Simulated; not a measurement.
# Gd2P2, a composed functional: a self-consistent calculation at fixed positions

Program: an electronic-structure code (development build), plane waves with its own PAW datasets. The cell is a known structure type with other elements put in, at an estimated volume. It was generated, and needn't be a real material.

## Input

Lengths are in Å, energies in eV and positions fractional. Keys for the starting density, mixing and convergence are left out.

```yaml
crystal:
  lattice:
    - [3.499991, 3.499991, 0.0]
    - [0.0, 3.499991, 3.499991]
    - [3.499991, 0.0, 3.499991]
  atoms:
    - { symbol: Gd, position: [0.25, 0.25, 0.25], spin: 7.0 }
    - { symbol: Gd, position: [0.75, 0.75, 0.75], spin: 7.0 }
    - { symbol: P, position: [0.0, 0.0, 0.0], spin: 0.0 }
    - { symbol: P, position: [0.5, 0.5, 0.5], spin: 0.0 }
kpoints:
  mp_grid: { grid: [5, 5, 5], shift: [0.0, 0.0, 0.0] }
magnetization:
  spin_polarized: true
scf:
  occupations: { method: fermi_dirac }
hamiltonian:
  pseudopotentials: { kind: paw }
  xc: { exchange: r2scan, correlation: pbesol }
basis:
  ecutwfc: 500
```

## Result

- Free energy: -20242.6369 eV per cell, -5060.6592 eV per atom (its zero depends on the PAW datasets)
- Energy extrapolated to zero smearing: -20242.6176 eV per cell
- Valence electrons: 46
- k-points at the start of the run: 10
- Spin: collinear
- Total spin moment of the cell: about 14.0 μB

Electrons near each atom are the smooth valence density's integral over a sphere (radii in Å: Gd 1.40, P 1.39). The spheres may overlap, only waves up to 11 Å⁻¹ are summed, and the values aren't ionic charges. The spin moments are the program's own, from other spheres that don't overlap.

| Atom | Electrons | Spin moment, μB |
|---|---|---|
| Gd 1 | 15.67 | 7.05 |
| Gd 2 | 15.67 | 7.05 |
| P 3 | 4.63 | -0.14 |
| P 4 | 4.63 | -0.14 |

Long-wave Fourier components of the smooth valence density, as its integral over the cell times exp(-iG·r), in electrons:

| h k l | d, Å | Re | Im |
|---|---|---|---|
| 0 1 1 | 3.500 | -18.3 | 0.00 |
| 1 0 1 | 3.500 | -18.3 | 0.00 |
| 1 1 0 | 3.500 | -18.3 | 0.00 |
| 0 1 -1 | 2.475 | 19.3 | 0.00 |
| 1 0 -1 | 2.475 | 19.3 | 0.00 |
| 1 1 2 | 2.475 | 19.3 | 0.00 |
| 1 2 1 | 2.475 | 19.3 | 0.00 |
| 1 -1 0 | 2.475 | 19.3 | 0.00 |
| 2 1 1 | 2.475 | 19.3 | 0.00 |
| 0 0 2 | 2.021 | -12.9 | 0.00 |
| 0 2 0 | 2.021 | -12.9 | 0.00 |
| 2 0 0 | 2.021 | -12.9 | 0.00 |
| 2 2 2 | 2.021 | -12.9 | 0.00 |
| 0 2 2 | 1.750 | 9.96 | 0.00 |

This state isn't known to be the ground state.
